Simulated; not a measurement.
# NBiCa3, r2SCAN: a self-consistent calculation at fixed positions

Program: an electronic-structure code (development build), plane waves with its own PAW datasets. The cell is strained, with displaced atoms. It was generated, and needn't be a real material.

## Input

Lengths are in Å, energies in eV and positions fractional. Keys for the starting density, mixing and convergence are left out.

```yaml
crystal:
  lattice:
    - [4.856132, 0.071104, 0.110025]
    - [0.071104, 4.910331, -0.053307]
    - [0.110025, -0.053307, 5.076756]
  atoms:
    - { symbol: "N", position: [0.544133, 0.528054, 0.473002] }
    - { symbol: Bi, position: [0.946843, 0.991265, 0.040565] }
    - { symbol: Ca, position: [0.051372, 0.515155, 0.500376] }
    - { symbol: Ca, position: [0.425605, 0.01826, 0.490768] }
    - { symbol: Ca, position: [0.501308, 0.494326, 0.964103] }
kpoints:
  mp_grid: { grid: [4, 4, 4], shift: [0.0, 0.0, 0.0] }
magnetization:
  spin_polarized: false
scf:
  occupations: { method: fermi_dirac }
  lower_state_search: "off"
hamiltonian:
  pseudopotentials: { kind: paw }
  xc: r2scan
basis:
  ecutwfc: 500
```

## Result

- Free energy: -18265.7366 eV per cell, -3653.1473 eV per atom (its zero depends on the PAW datasets)
- Energy extrapolated to zero smearing: -18265.7364 eV per cell
- Valence electrons: 50
- k-points at the start of the run: 36
- Spin: not polarised

Electrons near each atom are the smooth valence density's integral over a sphere (radii in Å: N 1.02, Bi 1.40, Ca 1.40). The spheres may overlap, only waves up to 11 Å⁻¹ are summed, and the values aren't ionic charges.

| Atom | Electrons |
|---|---|
| N 1 | 4.72 |
| Bi 2 | 13.01 |
| Ca 3 | 8.54 |
| Ca 4 | 8.49 |
| Ca 5 | 8.46 |

Long-wave Fourier components of the smooth valence density, as the integral over the cell of the density times exp(-iG·r), in electrons:

| h k l | d, Å | Re | Im |
|---|---|---|---|
| 0 0 1 | 5.072 | -1.07 | -2.50 |
| 0 1 0 | 4.908 | -0.59 | 1.05 |
| 1 0 0 | 4.851 | -0.66 | -0.69 |
| 1 0 1 | 3.587 | 6.80 | 4.18 |
| 0 1 -1 | 3.567 | 6.71 | 3.19 |
| 1 1 0 | 3.503 | 6.91 | 2.28 |
| 0 1 1 | 3.488 | 7.04 | -3.75 |
| 1 0 -1 | 3.430 | 4.98 | 9.18 |
| 1 -1 0 | 3.400 | 7.63 | -0.18 |
| 1 1 1 | 2.905 | 19.5 | 3.31 |
| 1 -1 1 | 2.887 | 19.1 | 2.94 |
| 1 1 -1 | 2.860 | 18.6 | 4.77 |
| 1 -1 -1 | 2.765 | 17.7 | 4.55 |
| 0 0 2 | 2.536 | 22.3 | 0.50 |

This state isn't known to be the ground state.
